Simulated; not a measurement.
# Pd4Pb4, PBE: a self-consistent calculation at fixed positions

Program: an electronic-structure code (development build), plane waves with its own PAW datasets. The cell is a known structure type with other elements put in, at an estimated volume. It was generated, and needn't be a real material.

## Input

Lengths are in Å, energies in eV and positions fractional. Keys for the starting density, mixing and convergence are left out.

```yaml
crystal:
  lattice:
    - [0.0, 7.54768065, 0.0]
    - [-2.17883012, 3.77384033, 5.26604605]
    - [2.17883012, 3.77384033, 5.26604605]
  atoms:
    - { symbol: Pd, position: [0.0, 0.0, 0.0] }
    - { symbol: Pd, position: [0.5, 0.5, 0.5] }
    - { symbol: Pd, position: [0.25, 0.75, 0.75] }
    - { symbol: Pd, position: [0.75, 0.25, 0.25] }
    - { symbol: Pb, position: [0.208335, 0.125005, 0.124995] }
    - { symbol: Pb, position: [0.708335, 0.625005, 0.624995] }
    - { symbol: Pb, position: [0.291665, 0.375005, 0.374995] }
    - { symbol: Pb, position: [0.791665, 0.875005, 0.874995] }
kpoints:
  mp_grid: { grid: [3, 5, 5], shift: [0.0, 0.0, 0.0] }
magnetization:
  spin_polarized: true
  magnetic_field: 13.34
scf:
  occupations: { method: fermi_dirac }
hamiltonian:
  pseudopotentials: { kind: paw }
  xc: pbe
basis:
  ecutwfc: 420
```

## Result

- Free energy: -75518.6427 eV per cell, -9439.8303 eV per atom (its zero depends on the PAW datasets)
- Energy extrapolated to zero smearing: -75518.5760 eV per cell
- Valence electrons: 128
- k-points at the start of the run: 24
- Spin: collinear, with every site's spin moment under 0.01 μB

Electrons near each atom are the smooth valence density's integral over a sphere (radii in Å: Pd 1.40, Pb 1.40). The spheres may overlap, only waves up to 11 Å⁻¹ are summed, and the values aren't ionic charges.

| Atom | Electrons |
|---|---|
| Pd 1 | 17.42 |
| Pd 2 | 17.42 |
| Pd 3 | 17.42 |
| Pd 4 | 17.42 |
| Pb 5 | 12.08 |
| Pb 6 | 12.08 |
| Pb 7 | 12.08 |
| Pb 8 | 12.08 |

Long-wave Fourier components of the smooth valence density, as the integral over the cell of the density times exp(-iG·r), in electrons:

| h k l | d, Å | Re | Im |
|---|---|---|---|
| 1 0 1 | 3.774 | 36.0 | 0.00 |
| 1 1 0 | 3.774 | 36.0 | 0.00 |
| 2 1 1 | 3.774 | 36.0 | 0.00 |
| 1 1 2 | 3.067 | -26.4 | 0.00 |
| 1 2 1 | 3.067 | -26.4 | 0.00 |
| 1 -1 0 | 3.067 | 26.4 | 0.00 |
| 1 0 -1 | 3.067 | 26.4 | 0.00 |
| 2 2 2 | 3.067 | 26.4 | 0.00 |
| 2 0 0 | 3.067 | -26.4 | 0.00 |
| 0 2 2 | 2.633 | 15.6 | 0.00 |
| 0 1 -1 | 2.179 | 52.9 | 0.00 |
| 3 1 2 | 2.179 | 52.9 | 0.00 |
| 3 2 1 | 2.179 | 52.9 | 0.00 |
| 1 2 3 | 2.159 | 42.8 | 0.00 |

This state isn't known to be the ground state.
